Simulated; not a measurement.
# Sn2H8, r2SCAN: a self-consistent calculation at fixed positions

Program: an electronic-structure code (development build), plane waves with its own PAW datasets. The cell is strained, with displaced atoms. It was generated, and needn't be a real material.

## Input

Lengths are in Å, energies in eV and positions fractional. Keys for the starting density, mixing and convergence are left out.

```yaml
crystal:
  lattice:
    - [0.046325, 4.345311, 0.02343]
    - [4.406514, -2.127454, -0.10726]
    - [0.034691, 2.131743, -7.606375]
  atoms:
    - { symbol: Sn, position: [0.917107, 0.751911, 0.765128] }
    - { symbol: Sn, position: [0.057775, 0.237967, 0.257502] }
    - { symbol: H, position: [0.974457, 0.449073, 0.801039] }
    - { symbol: H, position: [0.318744, 0.063559, 0.684947] }
    - { symbol: H, position: [0.043213, 0.547305, 0.187662] }
    - { symbol: H, position: [0.658685, 0.932182, 0.307474] }
    - { symbol: H, position: [0.737506, 0.620836, 0.556349] }
    - { symbol: H, position: [0.658781, 0.849755, 0.915235] }
    - { symbol: H, position: [0.270104, 0.355985, 0.419555] }
    - { symbol: H, position: [0.286646, 0.129894, 0.079505] }
kpoints:
  mp_grid: { grid: [5, 4, 3], shift: [0.5, 0.0, 0.5] }
magnetization:
  spin_polarized: false
scf:
  occupations: { method: cold, width: 0.0871 }
  lower_state_search: "off"
hamiltonian:
  pseudopotentials: { kind: paw }
  xc: r2scan
basis:
  ecutwfc: 500
```

## Result

- Free energy: -12201.7401 eV per cell, -1220.1740 eV per atom (its zero depends on the PAW datasets)
- Energy extrapolated to zero smearing: -12201.7401 eV per cell
- Valence electrons: 36
- k-points at the start of the run: 31
- Spin: not polarised

Electrons near each atom are the smooth valence density's integral over a sphere (radii in Å: Sn 1.40, H 0.66). The spheres may overlap, only waves up to 11 Å⁻¹ are summed, and the values aren't ionic charges.

| Atom | Electrons |
|---|---|
| Sn 1 | 12.55 |
| Sn 2 | 12.63 |
| H 3 | 0.68 |
| H 4 | 0.64 |
| H 5 | 0.68 |
| H 6 | 0.66 |
| H 7 | 0.59 |
| H 8 | 0.71 |
| H 9 | 0.66 |
| H 10 | 0.68 |

Long-wave Fourier components of the smooth valence density, as the integral over the cell of the density times exp(-iG·r), in electrons:

| h k l | d, Å | Re | Im |
|---|---|---|---|
| 0 0 1 | 7.616 | 0.44 | -0.15 |
| 0 1 0 | 4.429 | 0.78 | 0.01 |
| 0 1 1 | 3.868 | -18.8 | 0.79 |
| 1 0 1 | 3.808 | -7.82 | -0.21 |
| 1 0 0 | 3.808 | 17.5 | 1.11 |
| 0 0 2 | 3.808 | -19.7 | 2.69 |
| 0 1 -1 | 3.790 | 20.0 | 2.03 |
| 1 -1 0 | 3.768 | 9.23 | 0.47 |
| 1 -1 1 | 3.732 | 17.1 | -0.24 |
| 1 0 2 | 3.110 | -17.5 | 0.73 |
| 1 0 -1 | 3.109 | 8.20 | 0.98 |
| 1 -1 -1 | 3.107 | -16.4 | -1.37 |
| 1 -1 2 | 3.048 | -7.51 | 0.48 |
| 0 1 2 | 2.921 | -1.73 | 0.18 |

This state isn't known to be the ground state.
